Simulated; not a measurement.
# BaGd2NiO5, r2SCAN +U: a self-consistent calculation at fixed positions

Program: an electronic-structure code (development build), plane waves with its own PAW datasets. The cell matches entry 2002378 of the Crystallography Open Database, at 1.015 times its volume per atom.

## Input

Lengths are in Å, energies in eV and positions fractional. Keys for the starting density, mixing and convergence are left out.

```yaml
crystal:
  lattice:
    - [-1.90252162, 2.92865716, 5.7688717]
    - [1.90252162, -2.92865716, 5.7688717]
    - [1.90252162, 2.92865716, -5.7688717]
  atoms:
    - { symbol: Ba, position: [0.0, 0.0, 0.0] }
    - { symbol: Gd, position: [0.7027, 0.2027, 0.5] }
    - { symbol: Gd, position: [0.2973, 0.7973, 0.5] }
    - { symbol: Ni, position: [0.5, 0.5, 0.0] }
    - { symbol: O, position: [0.106, 0.351, 0.755] }
    - { symbol: O, position: [0.596, 0.351, 0.245] }
    - { symbol: O, position: [0.894, 0.649, 0.245] }
    - { symbol: O, position: [0.404, 0.649, 0.755] }
    - { symbol: O, position: [0.5, 0.0, 0.5] }
kpoints:
  mp_grid: { grid: [4, 5, 6], shift: [0.5, 0.0, 0.0] }
magnetization:
  spin_polarized: true
scf:
  occupations: { method: fermi_dirac }
hamiltonian:
  pseudopotentials: { kind: paw }
  xc: r2scan
  hubbard:
    projectors: all-electron-ortho-atomic
    sites:
      - { species: Gd, l: f, u_eff: 5.22 }
      - { species: Ni, l: d, u_eff: 2.34 }
basis:
  ecutwfc: 500
```

## Result

- Free energy: -33358.0517 eV per cell, -3706.4502 eV per atom (its zero depends on the PAW datasets)
- Energy extrapolated to zero smearing: -33358.0517 eV per cell
- Valence electrons: 94
- k-points at the start of the run: 60
- Spin: collinear
- Total spin moment of the cell: about 16.0 μB

Electrons near each atom are the smooth valence density's integral over a sphere (radii in Å: Ba 1.40, Gd 1.40, Ni 1.38, O 0.95). The spheres may overlap, only waves up to 11 Å⁻¹ are summed, and the values aren't ionic charges. The spin moments are the program's own, from other spheres that don't overlap.

| Atom | Electrons | Spin moment, μB |
|---|---|---|
| Ba 1 | 7.33 | 0.00 |
| Gd 2 | 15.80 | 6.88 |
| Gd 3 | 15.80 | 6.88 |
| Ni 4 | 17.74 | 1.64 |
| O 5 | 5.70 | 0.02 |
| O 6 | 5.70 | 0.02 |
| O 7 | 5.70 | 0.02 |
| O 8 | 5.70 | 0.02 |
| O 9 | 5.83 | 0.04 |

Long-wave Fourier components of the smooth valence density, as its integral over the cell times exp(-iG·r), in electrons:

| h k l | d, Å | Re | Im |
|---|---|---|---|
| 1 1 -1 | 5.769 | -2.38 | 0.00 |
| 1 0 0 | 5.223 | -23.9 | 0.00 |
| 0 1 -1 | 5.223 | -23.9 | 0.00 |
| 0 1 0 | 3.614 | -9.89 | 0.00 |
| 1 0 -1 | 3.614 | -9.89 | 0.00 |
| 1 2 -2 | 3.215 | 2.99 | 0.00 |
| 2 1 -1 | 3.215 | 2.99 | 0.00 |
| 0 0 1 | 3.191 | -8.61 | 0.00 |
| 1 -1 0 | 3.191 | -8.61 | 0.00 |
| 1 -1 1 | 2.929 | 23.4 | 0.00 |
| 2 2 -2 | 2.884 | 13.6 | 0.00 |
| 1 1 0 | 2.792 | 27.7 | 0.00 |
| 0 2 -1 | 2.792 | 27.7 | 0.00 |
| 1 1 -2 | 2.792 | 27.7 | 0.00 |

This state isn't known to be the ground state.
